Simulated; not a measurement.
# Ag2Be4, a composed functional: a self-consistent calculation at fixed positions

Program: an electronic-structure code (development build), plane waves with its own PAW datasets. The cell is strained, with displaced atoms. It was generated, and needn't be a real material.

## Input

Lengths are in Å, energies in eV and positions fractional. Keys for the starting density, mixing and convergence are left out.

```yaml
crystal:
  lattice:
    - [0.019158, 3.161045, 3.26731]
    - [3.092244, 0.05919, 3.227279]
    - [3.173958, 3.202728, -0.022525]
  atoms:
    - { symbol: Ag, position: [0.06121, 0.928878, 0.020801] }
    - { symbol: Ag, position: [0.22866, 0.226607, 0.275723] }
    - { symbol: Be, position: [0.60053, 0.680999, 0.589787] }
    - { symbol: Be, position: [0.165086, 0.596489, 0.61543] }
    - { symbol: Be, position: [0.681989, 0.591155, 0.084881] }
    - { symbol: Be, position: [0.587687, 0.173959, 0.527829] }
kpoints:
  mp_grid: { grid: [5, 5, 5], shift: [0.5, 0.5, 0.0] }
magnetization:
  spin_polarized: false
scf:
  occupations: { method: fermi_dirac, width: 0.1386 }
  lower_state_search: "off"
hamiltonian:
  pseudopotentials: { kind: paw }
  xc: { exchange: pbe, correlation: lda }
basis:
  ecutwfc: 420
```

## Result

- Free energy: -15668.4021 eV per cell, -2611.4004 eV per atom (its zero depends on the PAW datasets)
- Energy extrapolated to zero smearing: -15668.3763 eV per cell
- Valence electrons: 46
- k-points at the start of the run: 63
- Spin: not polarised

Electrons near each atom are the smooth valence density's integral over a sphere (radii in Å: Ag 1.40, Be 1.31). The spheres may overlap, only waves up to 11 Å⁻¹ are summed, and the values aren't ionic charges.

| Atom | Electrons |
|---|---|
| Ag 1 | 18.44 |
| Ag 2 | 18.48 |
| Be 3 | 2.28 |
| Be 4 | 2.26 |
| Be 5 | 2.18 |
| Be 6 | 2.40 |

Long-wave Fourier components of the smooth valence density, as its integral over the cell times exp(-iG·r), in electrons:

| h k l | d, Å | Re | Im |
|---|---|---|---|
| 0 0 1 | 3.725 | 10.3 | -15.3 |
| 1 1 1 | 3.690 | 11.8 | 11.6 |
| 1 0 0 | 3.657 | 13.6 | -18.4 |
| 0 1 0 | 3.597 | 13.4 | -6.87 |
| 1 1 0 | 3.258 | 0.36 | -2.83 |
| 1 0 1 | 3.151 | -0.59 | -5.80 |
| 0 1 1 | 3.122 | -1.12 | 4.16 |
| 1 0 -1 | 2.277 | 19.0 | 0.50 |
| 2 1 1 | 2.272 | 18.2 | -1.68 |
| 0 1 -1 | 2.258 | 17.5 | 8.35 |
| 1 1 2 | 2.254 | 19.1 | -2.21 |
| 1 2 1 | 2.232 | 18.3 | 6.26 |
| 1 -1 0 | 2.183 | 15.7 | -7.04 |
| 1 1 -1 | 1.964 | 11.4 | -5.78 |

This state isn't known to be the ground state.
